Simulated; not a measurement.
# Co8Tm2B2, PBE: a self-consistent calculation at fixed positions

Program: an electronic-structure code (development build), plane waves with its own PAW datasets. The cell is a known structure type with other elements put in, at an estimated volume. It was generated, and needn't be a real material.

## Input

Lengths are in Å, energies in eV and positions fractional. Keys for the starting density, mixing and convergence are left out.

```yaml
crystal:
  lattice:
    - [4.958067, 0.0, 0.0]
    - [-2.479033, 4.293816, 0.0]
    - [0.0, 0.0, 6.914304]
  atoms:
    - { symbol: Co, position: [0.3333, 0.6667, 0.0] }
    - { symbol: Co, position: [0.6666, 0.3333, 0.0] }
    - { symbol: Tm, position: [0.0, 0.0, 0.0] }
    - { symbol: Co, position: [0.5, 0.0, 0.287] }
    - { symbol: Co, position: [0.5, 0.5, 0.287] }
    - { symbol: Co, position: [0.0, 0.5, 0.287] }
    - { symbol: Co, position: [0.0, 0.5, 0.713] }
    - { symbol: Co, position: [0.5, 0.5, 0.713] }
    - { symbol: Co, position: [0.5, 0.0, 0.713] }
    - { symbol: B, position: [0.3333, 0.6667, 0.5] }
    - { symbol: B, position: [0.6666, 0.3333, 0.5] }
    - { symbol: Tm, position: [0.0, 0.0, 0.5] }
kpoints:
  mp_grid: { grid: [4, 4, 3], shift: [0.0, 0.0, 0.5] }
magnetization:
  spin_polarized: false
scf:
  occupations: { method: fermi_dirac }
  lower_state_search: "off"
hamiltonian:
  pseudopotentials: { kind: paw }
  xc: pbe
basis:
  ecutwfc: 420
```

## Result

- Free energy: -67146.0033 eV per cell, -5595.5003 eV per atom (its zero depends on the PAW datasets)
- Energy extrapolated to zero smearing: -67145.2960 eV per cell
- Valence electrons: 188
- k-points at the start of the run: 14
- Spin: not polarised

Electrons near each atom are the smooth valence density's integral over a sphere (radii in Å: Co 1.39, Tm 1.40, B 1.15). The spheres may overlap, only waves up to 11 Å⁻¹ are summed, and the values aren't ionic charges.

| Atom | Electrons |
|---|---|
| Co 1 | 16.79 |
| Co 2 | 16.79 |
| Tm 3 | 20.92 |
| Co 4 | 17.18 |
| Co 5 | 17.18 |
| Co 6 | 17.18 |
| Co 7 | 17.18 |
| Co 8 | 17.18 |
| Co 9 | 17.18 |
| B 10 | 3.17 |
| B 11 | 3.17 |
| Tm 12 | 20.95 |

Long-wave Fourier components of the smooth valence density, as its integral over the cell times exp(-iG·r), in electrons:

| h k l | d, Å | Re | Im |
|---|---|---|---|
| 0 0 1 | 6.914 | 4.65 | 0.00 |
| 0 1 0 | 4.294 | -8.37 | 0.00 |
| 1 0 0 | 4.294 | -8.38 | -0.01 |
| 1 -1 0 | 4.294 | -8.38 | -0.01 |
| 0 1 1 | 3.648 | -5.64 | 0.00 |
| 0 1 -1 | 3.648 | -5.64 | 0.00 |
| 1 0 1 | 3.648 | -5.64 | 0.00 |
| 1 0 -1 | 3.648 | -5.64 | 0.00 |
| 1 -1 1 | 3.648 | -5.64 | 0.00 |
| 1 -1 -1 | 3.648 | -5.64 | 0.00 |
| 0 0 2 | 3.457 | -7.88 | 0.00 |
| 0 1 2 | 2.693 | 37.7 | 0.00 |
| 0 1 -2 | 2.693 | 37.7 | 0.00 |
| 1 0 2 | 2.693 | 37.7 | 0.00 |

This state isn't known to be the ground state.
